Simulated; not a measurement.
# Sr4Cr2N4, PBE +U: a self-consistent calculation at fixed positions

Program: an electronic-structure code (development build), plane waves with its own PAW datasets. The cell is a known structure type with other elements put in, at an estimated volume. It was generated, and needn't be a real material.

## Input

Lengths are in Å, energies in eV and positions fractional. Keys for the starting density, mixing and convergence are left out.

```yaml
crystal:
  lattice:
    - [3.86401198, 3.86401198, 0.0]
    - [-3.86401198, 3.86401198, 0.0]
    - [1.93200649, 1.93200649, -6.47959429]
  atoms:
    - { symbol: Sr, position: [0.3409, 0.0, 0.3182] }
    - { symbol: Sr, position: [0.8409, 0.5, 0.3182] }
    - { symbol: Sr, position: [0.1591, 0.5, 0.6818] }
    - { symbol: Sr, position: [0.6591, 0.0, 0.6818] }
    - { symbol: Cr, position: [0.0, 0.0, 0.0] }
    - { symbol: Cr, position: [0.5, 0.5, 0.0] }
    - { symbol: "N", position: [0.1449, 0.0, 0.7102] }
    - { symbol: "N", position: [0.6449, 0.5, 0.7102] }
    - { symbol: "N", position: [0.3551, 0.5, 0.2898] }
    - { symbol: "N", position: [0.8551, 0.0, 0.2898] }
kpoints:
  mp_grid: { grid: [4, 4, 3], shift: [0.5, 0.5, 0.0] }
magnetization:
  spin_polarized: true
scf:
  occupations: { method: cold, width: 0.0549 }
hamiltonian:
  pseudopotentials: { kind: paw }
  xc: pbe
  hubbard:
    projectors: all-electron-ortho-atomic
    sites: [{ species: Cr, l: d, u: 1.92, j: 0.92 }]
basis:
  ecutwfc: 420
```

## Result

- Free energy: -22472.4552 eV per cell, -2247.2455 eV per atom (its zero depends on the PAW datasets)
- Energy extrapolated to zero smearing: -22472.4552 eV per cell
- Valence electrons: 88
- k-points at the start of the run: 24 (the crystal's symmetry wasn't imposed)
- Spin: collinear, with every site's spin moment under 0.01 μB

Electrons near each atom are the smooth valence density's integral over a sphere (radii in Å: Sr 1.40, Cr 1.40, N 1.02). The spheres may overlap, only waves up to 11 Å⁻¹ are summed, and the values aren't ionic charges.

| Atom | Electrons |
|---|---|
| Sr 1 | 8.12 |
| Sr 2 | 8.12 |
| Sr 3 | 8.12 |
| Sr 4 | 8.12 |
| Cr 5 | 13.64 |
| Cr 6 | 13.64 |
| N 7 | 4.77 |
| N 8 | 4.77 |
| N 9 | 4.77 |
| N 10 | 4.77 |

Long-wave Fourier components of the smooth valence density, as its integral over the cell times exp(-iG·r), in electrons:

| h k l | d, Å | Re | Im |
|---|---|---|---|
| 0 0 1 | 6.480 | 7.14 | 0.00 |
| 1 -1 1 | 3.703 | 18.4 | 0.00 |
| 1 1 1 | 3.703 | 18.4 | 0.00 |
| 1 1 0 | 3.703 | 18.4 | 0.00 |
| 1 -1 0 | 3.703 | 18.4 | 0.00 |
| 0 0 2 | 3.240 | -6.98 | 0.00 |
| 1 1 2 | 2.880 | 23.3 | 0.00 |
| 1 -1 2 | 2.880 | 23.3 | 0.00 |
| 1 1 -1 | 2.880 | 23.3 | 0.00 |
| 1 -1 -1 | 2.880 | 23.3 | 0.00 |
| 0 2 0 | 2.732 | 46.7 | 0.00 |
| 2 0 1 | 2.732 | 46.7 | 0.00 |
| 2 0 2 | 2.518 | 7.04 | 0.00 |
| 0 2 1 | 2.518 | 7.04 | 0.00 |

This state isn't known to be the ground state.
